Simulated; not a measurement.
# H3EuLa, a composed functional: a self-consistent calculation at fixed positions

Program: an electronic-structure code (development build), plane waves with its own PAW datasets. The cell is a known structure type with other elements put in, at an estimated volume. It was generated, and needn't be a real material.

## Input

Lengths are in Å, energies in eV and positions fractional. Keys for the starting density, mixing and convergence are left out.

```yaml
crystal:
  lattice:
    - [4.195297, 0.0, 0.0]
    - [0.0, 4.195297, 0.0]
    - [0.0, 0.0, 4.195297]
  atoms:
    - { symbol: H, position: [0.5, 0.0, 0.0] }
    - { symbol: H, position: [0.0, 0.5, 0.0] }
    - { symbol: H, position: [0.0, 0.0, 0.5] }
    - { symbol: Eu, position: [0.0, 0.0, 0.0] }
    - { symbol: La, position: [0.5, 0.5, 0.5] }
kpoints:
  mp_grid: { grid: [3, 3, 3], shift: [0, 0, 0] }
magnetization:
  spin_polarized: false
scf:
  occupations: { method: fermi_dirac, width: 0.0226 }
hamiltonian:
  pseudopotentials: { kind: paw }
  xc:
    exchange: pbe
    correlation: pbe
    exx: { coeff: 0.497, omega: 0.264 }
basis:
  ecutwfc: 420
```

## Result

The hybrid ran on the mesh above. Its free energy and density were then corrected to a 4×4×4 mesh, by adding the change that a PBE run showed between the two meshes.

- Free energy: -15071.1714 eV per cell, -3014.2343 eV per atom (its zero depends on the PAW datasets)
- Valence electrons: 31
- Spin: not polarised

Electrons near each atom are the smooth valence density's integral over a sphere (radii in Å: H 0.66, Eu 1.40, La 1.40). The spheres may overlap, only waves up to 11 Å⁻¹ are summed, and the values aren't ionic charges.

| Atom | Electrons |
|---|---|
| H 1 | 0.68 |
| H 2 | 0.68 |
| H 3 | 0.68 |
| Eu 4 | 14.83 |
| La 5 | 8.07 |

Long-wave Fourier components of the smooth valence density, as its integral over the cell times exp(-iG·r), in electrons:

| h k l | d, Å | Re | Im |
|---|---|---|---|
| 0 0 1 | 4.195 | 6.88 | 0.00 |
| 0 1 0 | 4.195 | 6.88 | 0.00 |
| 1 0 0 | 4.195 | 6.86 | 0.00 |
| 0 1 1 | 2.966 | 12.4 | 0.00 |
| 0 1 -1 | 2.966 | 12.4 | 0.00 |
| 1 0 1 | 2.966 | 12.4 | 0.00 |
| 1 0 -1 | 2.966 | 12.4 | 0.00 |
| 1 1 0 | 2.966 | 12.4 | 0.00 |
| 1 -1 0 | 2.966 | 12.4 | 0.00 |
| 1 1 1 | 2.422 | 3.27 | 0.00 |
| 1 1 -1 | 2.422 | 3.28 | 0.00 |
| 1 -1 1 | 2.422 | 3.28 | 0.00 |
| 1 -1 -1 | 2.422 | 3.27 | 0.00 |
| 0 0 2 | 2.098 | 9.66 | 0.00 |

A later search on this cell and these settings reached a lower state, so the state above isn't the ground state.
